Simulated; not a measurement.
# Ge4Ca2Be4, PBE: a self-consistent calculation at fixed positions

Program: an electronic-structure code (development build), plane waves with its own PAW datasets. The cell is strained, with displaced atoms. It was generated, and needn't be a real material.

## Input

Lengths are in Å, energies in eV and positions fractional. Keys for the starting density, mixing and convergence are left out.

```yaml
crystal:
  lattice:
    - [4.056523, -0.061085, -0.042114]
    - [-0.061085, 4.097061, 0.065572]
    - [-0.103923, 0.16181, 9.675373]
  atoms:
    - { symbol: Ge, position: [0.225535, 0.211004, 0.353668] }
    - { symbol: Ge, position: [0.730794, 0.72408, 0.635552] }
    - { symbol: Ca, position: [0.210839, 0.257796, 0.757187] }
    - { symbol: Ca, position: [0.737715, 0.720771, 0.239075] }
    - { symbol: Be, position: [0.26276, 0.263393, 0.12241] }
    - { symbol: Be, position: [0.787334, 0.78014, 0.895418] }
    - { symbol: Ge, position: [0.741767, 0.213478, 0.008404] }
    - { symbol: Ge, position: [0.248378, 0.762493, 0.019501] }
    - { symbol: Be, position: [0.789414, 0.212393, 0.504402] }
    - { symbol: Be, position: [0.173465, 0.754419, 0.50977] }
kpoints:
  mp_grid: { grid: [5, 5, 2], shift: [0.0, 0.5, 0.0] }
magnetization:
  spin_polarized: false
scf:
  occupations: { method: fermi_dirac }
  lower_state_search: "off"
hamiltonian:
  pseudopotentials: { kind: paw }
  xc: pbe
basis:
  ecutwfc: 420
```

## Result

- Free energy: -21186.0689 eV per cell, -2118.6069 eV per atom (its zero depends on the PAW datasets)
- Energy extrapolated to zero smearing: -21186.0304 eV per cell
- Valence electrons: 84
- k-points at the start of the run: 26
- Spin: not polarised

Electrons near each atom are the smooth valence density's integral over a sphere (radii in Å: Ge 1.40, Ca 1.40, Be 1.31). The spheres may overlap, only waves up to 11 Å⁻¹ are summed, and the values aren't ionic charges.

| Atom | Electrons |
|---|---|
| Ge 1 | 13.07 |
| Ge 2 | 13.13 |
| Ca 3 | 8.52 |
| Ca 4 | 8.59 |
| Be 5 | 2.27 |
| Be 6 | 2.15 |
| Ge 7 | 13.22 |
| Ge 8 | 13.24 |
| Be 9 | 1.80 |
| Be 10 | 1.85 |

Long-wave Fourier components of the smooth valence density, as its integral over the cell times exp(-iG·r), in electrons:

| h k l | d, Å | Re | Im |
|---|---|---|---|
| 0 0 1 | 9.670 | 9.90 | -2.92 |
| 0 0 2 | 4.835 | 6.22 | -5.10 |
| 0 1 0 | 4.094 | 3.10 | 0.38 |
| 1 0 0 | 4.054 | 1.99 | 0.30 |
| 0 1 1 | 3.814 | -1.26 | -2.93 |
| 1 0 -1 | 3.767 | 4.57 | -0.48 |
| 0 1 -1 | 3.727 | 6.51 | 2.28 |
| 1 0 1 | 3.712 | -6.73 | -0.34 |
| 0 0 3 | 3.223 | 33.0 | -3.13 |
| 0 1 2 | 3.175 | 24.8 | 5.41 |
| 1 0 -2 | 3.138 | -19.0 | -1.48 |
| 1 0 2 | 3.076 | 16.6 | 4.62 |
| 0 1 -2 | 3.076 | -16.2 | -2.29 |
| 1 -1 0 | 2.924 | 11.0 | 0.56 |

This state isn't known to be the ground state.
